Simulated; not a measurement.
# TbGe2Co2, a composed functional +U: a self-consistent calculation at fixed positions

Program: an electronic-structure code (development build), plane waves with its own PAW datasets. The cell is a slab in vacuum. It was generated, and needn't be a real material.

## Input

Lengths are in Å, energies in eV and positions fractional. Keys for the starting density, mixing and convergence are left out.

```yaml
crystal:
  lattice:
    - [3.831154, 0.0, 0.0]
    - [-0.184163, 3.896081, 0.0]
    - [0.0, 0.0, 13.859512]
  atoms:
    - { symbol: Tb, position: [0.209425, 0.199863, 0.147657], spin: 6.0 }
    - { symbol: Ge, position: [0.702063, 0.726235, 0.225791], spin: 0.0 }
    - { symbol: Ge, position: [0.725996, 0.703869, 0.058341], spin: 0.0 }
    - { symbol: Co, position: [0.136257, 0.726664, 0.320319], spin: 3.0 }
    - { symbol: Co, position: [0.650458, 0.185108, 0.309243], spin: 3.0 }
kpoints:
  mp_grid: { grid: [5, 5, 1], shift: [0.0, 0.0, 0.0] }
magnetization:
  spin_polarized: true
scf:
  occupations: { method: fermi_dirac, width: 0.059 }
  lower_state_search: full
hamiltonian:
  pseudopotentials: { kind: paw }
  xc: { exchange: r2scan, correlation: pbe }
  hubbard:
    projectors: all-electron-ortho-atomic
    sites:
      - { species: Co, l: d, u_eff: 1.58 }
      - { species: Tb, l: f, u_eff: 2.69 }
basis:
  ecutwfc: 500
```

## Result

- Free energy: -28818.0145 eV per cell, -5763.6029 eV per atom (its zero depends on the PAW datasets)
- Energy extrapolated to zero smearing: -28818.0069 eV per cell
- Valence electrons: 81
- k-points at the start of the run: 13
- Spin: collinear
- Total spin moment of the cell: about 2.8 μB

Electrons near each atom are the smooth valence density's integral over a sphere (radii in Å: Tb 1.40, Ge 1.40, Co 1.39). The spheres may overlap, only waves up to 11 Å⁻¹ are summed, and the values aren't ionic charges. The spin moments are the program's own, from other spheres that don't overlap.

| Atom | Electrons | Spin moment, μB |
|---|---|---|
| Tb 1 | 16.81 | 6.13 |
| Ge 2 | 13.92 | 0.02 |
| Ge 3 | 12.95 | -0.05 |
| Co 4 | 16.58 | -1.74 |
| Co 5 | 16.65 | -1.71 |

Long-wave Fourier components of the smooth valence density, as its integral over the cell times exp(-iG·r), in electrons:

| h k l | d, Å | Re | Im |
|---|---|---|---|
| 0 0 1 | 13.860 | 12.7 | -63.9 |
| 0 0 2 | 6.930 | -29.4 | -5.61 |
| 0 0 3 | 4.620 | 13.8 | 5.12 |
| 0 1 0 | 3.896 | 3.00 | 9.48 |
| 1 0 0 | 3.827 | -0.49 | 9.02 |
| 0 1 1 | 3.751 | 2.92 | -1.39 |
| 0 1 -1 | 3.751 | -6.52 | 6.48 |
| 1 0 1 | 3.689 | 3.84 | 4.64 |
| 1 0 -1 | 3.689 | -5.72 | 3.84 |
| 0 0 4 | 3.465 | -2.41 | -24.3 |
| 0 1 2 | 3.396 | -8.07 | 2.40 |
| 0 1 -2 | 3.396 | -0.96 | 0.75 |
| 1 0 2 | 3.350 | -0.22 | 0.46 |
| 1 0 -2 | 3.350 | 2.34 | -0.42 |

This state isn't known to be the ground state. An open f shell has many self-consistent states, and a run often ends in a higher one.
